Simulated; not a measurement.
# Na4B2La, r2SCAN: a self-consistent calculation at fixed positions

Program: an electronic-structure code (development build), plane waves with its own PAW datasets. The system is an isolated atom, molecule or cluster in a periodic box.

## Input

Lengths are in Å, energies in eV and positions fractional. Keys for the starting density, mixing and convergence are left out.

```yaml
crystal:
  lattice:
    - [14.902857, 0.0, 0.0]
    - [0.0, 14.902857, 0.0]
    - [0.0, 0.0, 14.902857]
  atoms:
    - { symbol: Na, position: [0.597717762, 0.323452442, 0.586221032] }
    - { symbol: Na, position: [0.402282238, 0.323452442, 0.586221032] }
    - { symbol: B, position: [0.5, 0.38580904, 0.683094081] }
    - { symbol: Na, position: [0.597717762, 0.676547558, 0.586221032] }
    - { symbol: Na, position: [0.402282238, 0.676547558, 0.586221032] }
    - { symbol: B, position: [0.5, 0.61419096, 0.683094081] }
    - { symbol: La, position: [0.5, 0.5, 0.5] }
kpoints:
  mp_grid: { grid: [1, 1, 1], shift: [0.0, 0.0, 0.0] }
magnetization:
  spin_polarized: false
scf:
  occupations: { method: gaussian, width: 0.0245 }
  lower_state_search: "off"
hamiltonian:
  pseudopotentials: { kind: paw }
  xc: r2scan
total_charge: 1
basis:
  ecutwfc: 500
```

## Result

- Free energy: -12514.3487 eV per cell, -1787.7641 eV per atom (its zero depends on the PAW datasets)
- Energy extrapolated to zero smearing: -12514.3394 eV per cell
- Valence electrons: 52
- k-points at the start of the run: 1
- Spin: not polarised

Electrons near each atom are the smooth valence density's integral over a sphere (radii in Å: Na 1.40, B 1.15, La 1.40). The spheres may overlap, only waves up to 11 Å⁻¹ are summed, and the values aren't ionic charges.

| Atom | Electrons |
|---|---|
| Na 1 | 8.35 |
| Na 2 | 8.35 |
| B 3 | 2.11 |
| Na 4 | 8.35 |
| Na 5 | 8.35 |
| B 6 | 2.11 |
| La 7 | 8.17 |

Long-wave Fourier components of the smooth valence density, as its integral over the cell times exp(-iG·r), in electrons:

| h k l | d, Å | Re | Im |
|---|---|---|---|
| 0 0 1 | 14.903 | -42.1 | 23.6 |
| 0 1 0 | 14.903 | -30.5 | 0.00 |
| 1 0 0 | 14.903 | -44.6 | 0.00 |
| 0 1 1 | 10.538 | 24.7 | -12.2 |
| 0 1 -1 | 10.538 | 24.7 | 12.2 |
| 1 0 1 | 10.538 | 36.0 | -20.0 |
| 1 0 -1 | 10.538 | 36.0 | 20.0 |
| 1 1 0 | 10.538 | 26.8 | 0.00 |
| 1 -1 0 | 10.538 | 26.8 | 0.00 |
| 1 1 1 | 8.604 | -21.7 | 10.5 |
| 1 1 -1 | 8.604 | -21.7 | -10.5 |
| 1 -1 1 | 8.604 | -21.7 | 10.5 |
| 1 -1 -1 | 8.604 | -21.7 | -10.5 |
| 0 0 2 | 7.451 | 20.5 | -33.4 |

This state isn't known to be the ground state.
